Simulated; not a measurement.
# As2Se4Be2, r2SCAN: a self-consistent calculation at fixed positions

Program: an electronic-structure code (development build), plane waves with its own PAW datasets. The cell is a known structure type with other elements put in, at an estimated volume, with no exact symmetry. It was generated, and needn't be a real material.

## Input

Lengths are in Å, energies in eV and positions fractional. Keys for the starting density, mixing and convergence are left out.

```yaml
crystal:
  lattice:
    - [-0.00307211, 5.32768677, -0.02033908]
    - [5.86431552, -2.66724839, 0.01397593]
    - [2.07745612, 0.01753589, -4.90538873]
  atoms:
    - { symbol: As, position: [0.561314, 0.563724, 0.667477] }
    - { symbol: As, position: [0.008377, 0.564564, 0.169014] }
    - { symbol: Se, position: [0.532211, 0.489841, 0.268983] }
    - { symbol: Se, position: [0.965705, 0.496011, 0.756114] }
    - { symbol: Se, position: [0.752725, 0.978252, 0.505474] }
    - { symbol: Se, position: [0.227915, 0.980035, 0.008028] }
    - { symbol: Be, position: [0.744794, 0.004302, 0.002291] }
    - { symbol: Be, position: [0.265319, 0.004405, 0.494089] }
kpoints:
  mp_grid: { grid: [4, 4, 4], shift: [0.0, 0.5, 0.5] }
magnetization:
  spin_polarized: false
scf:
  occupations: { method: fermi_dirac }
  lower_state_search: "off"
hamiltonian:
  pseudopotentials: { kind: paw }
  xc: r2scan
basis:
  ecutwfc: 500
```

## Result

- Free energy: -31826.3543 eV per cell, -3978.2943 eV per atom (its zero depends on the PAW datasets)
- Energy extrapolated to zero smearing: -31826.3048 eV per cell
- Valence electrons: 98
- k-points at the start of the run: 32
- Spin: not polarised

Electrons near each atom are the smooth valence density's integral over a sphere (radii in Å: As 1.40, Se 1.40, Be 1.31). The spheres may overlap, only waves up to 11 Å⁻¹ are summed, and the values aren't ionic charges.

| Atom | Electrons |
|---|---|
| As 1 | 14.33 |
| As 2 | 14.29 |
| Se 3 | 15.19 |
| Se 4 | 15.17 |
| Se 5 | 15.17 |
| Se 6 | 15.17 |
| Be 7 | 1.30 |
| Be 8 | 1.31 |

Long-wave Fourier components of the smooth valence density, as its integral over the cell times exp(-iG·r), in electrons:

| h k l | d, Å | Re | Im |
|---|---|---|---|
| 0 1 0 | 5.400 | -21.5 | 12.5 |
| 0 0 1 | 4.907 | -1.21 | -0.24 |
| 1 -1 0 | 4.786 | 2.64 | -10.3 |
| 1 0 0 | 4.770 | 2.83 | 9.68 |
| 0 1 1 | 4.641 | 0.78 | -0.42 |
| 1 0 1 | 3.774 | 8.66 | -20.7 |
| 1 -1 -1 | 3.751 | -8.81 | -20.0 |
| 1 -1 1 | 3.173 | -18.1 | -27.2 |
| 1 0 -1 | 3.150 | 17.7 | -28.1 |
| 0 1 -1 | 3.083 | 1.32 | 0.21 |
| 1 1 1 | 3.019 | 4.87 | -22.2 |
| 1 -2 -1 | 3.015 | -5.00 | -22.2 |
| 1 -2 0 | 2.989 | 0.40 | 7.72 |
| 1 1 0 | 2.977 | -0.20 | -6.37 |

This state isn't known to be the ground state.
